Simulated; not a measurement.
# Nb2Al2O8, a composed functional: a self-consistent calculation at fixed positions

Program: an electronic-structure code (development build), plane waves with its own PAW datasets. The cell is a known structure type with other elements put in, at an estimated volume. It was generated, and needn't be a real material.

## Input

Lengths are in Å, energies in eV and positions fractional. Keys for the starting density, mixing and convergence are left out.

```yaml
crystal:
  lattice:
    - [0.0, 3.797288, 0.0]
    - [6.101707, -1.898644, 0.0]
    - [1.976078, 0.0, -6.176969]
  atoms:
    - { symbol: Nb, position: [0.1055, 0.211, 0.7673] }
    - { symbol: Nb, position: [0.8945, 0.789, 0.2327] }
    - { symbol: Al, position: [0.1996, 0.3992, 0.1824] }
    - { symbol: Al, position: [0.8004, 0.6008, 0.8176] }
    - { symbol: O, position: [0.141, 0.282, 0.474] }
    - { symbol: O, position: [0.859, 0.718, 0.526] }
    - { symbol: O, position: [0.262, 0.524, 0.86] }
    - { symbol: O, position: [0.738, 0.476, 0.14] }
    - { symbol: O, position: [0.058, 0.116, 0.134] }
    - { symbol: O, position: [0.942, 0.884, 0.866] }
    - { symbol: O, position: [0.64, 0.28, 0.8] }
    - { symbol: O, position: [0.36, 0.72, 0.2] }
kpoints:
  mp_grid: { grid: [5, 3, 3], shift: [0.0, 0.0, 0.0] }
magnetization:
  spin_polarized: false
scf:
  occupations: { method: tetrahedron }
  lower_state_search: "off"
hamiltonian:
  pseudopotentials: { kind: paw }
  xc:
    exchange: { pbe: { weight: 1.0, kappa: 0.983, mu: 0.191 } }
    correlation: pbe
basis:
  ecutwfc: 420
```

## Result

- Free energy: -14678.9000 eV per cell, -1223.2417 eV per atom (its zero depends on the PAW datasets)
- Valence electrons: 80
- k-points at the start of the run: 23
- Spin: not polarised

Electrons near each atom are the smooth valence density's integral over a sphere (radii in Å: Nb 1.40, Al 1.40, O 0.95). The spheres may overlap, only waves up to 11 Å⁻¹ are summed, and the values aren't ionic charges.

| Atom | Electrons |
|---|---|
| Nb 1 | 12.17 |
| Nb 2 | 12.17 |
| Al 3 | 3.68 |
| Al 4 | 3.68 |
| O 5 | 5.81 |
| O 6 | 5.81 |
| O 7 | 5.82 |
| O 8 | 5.82 |
| O 9 | 5.82 |
| O 10 | 5.82 |
| O 11 | 5.84 |
| O 12 | 5.84 |

Long-wave Fourier components of the smooth valence density, as its integral over the cell times exp(-iG·r), in electrons:

| h k l | d, Å | Re | Im |
|---|---|---|---|
| 0 0 1 | 6.177 | 11.0 | 0.00 |
| 0 1 0 | 5.812 | -4.96 | 0.00 |
| 0 1 1 | 5.074 | 18.5 | 0.00 |
| 0 1 -1 | 3.706 | -16.2 | 0.00 |
| 1 0 0 | 3.610 | 21.3 | 0.00 |
| 1 -1 0 | 3.610 | 21.3 | 0.00 |
| 1 0 1 | 3.253 | 3.46 | 0.00 |
| 1 -1 -1 | 3.253 | 3.46 | 0.00 |
| 0 1 2 | 3.155 | 1.02 | 0.00 |
| 0 0 2 | 3.088 | -15.3 | 0.00 |
| 0 2 1 | 3.006 | 10.4 | 0.00 |
| 1 0 -1 | 2.995 | -5.20 | 0.00 |
| 1 -1 1 | 2.995 | -5.20 | 0.00 |
| 0 2 0 | 2.906 | -18.0 | 0.00 |

This state isn't known to be the ground state.
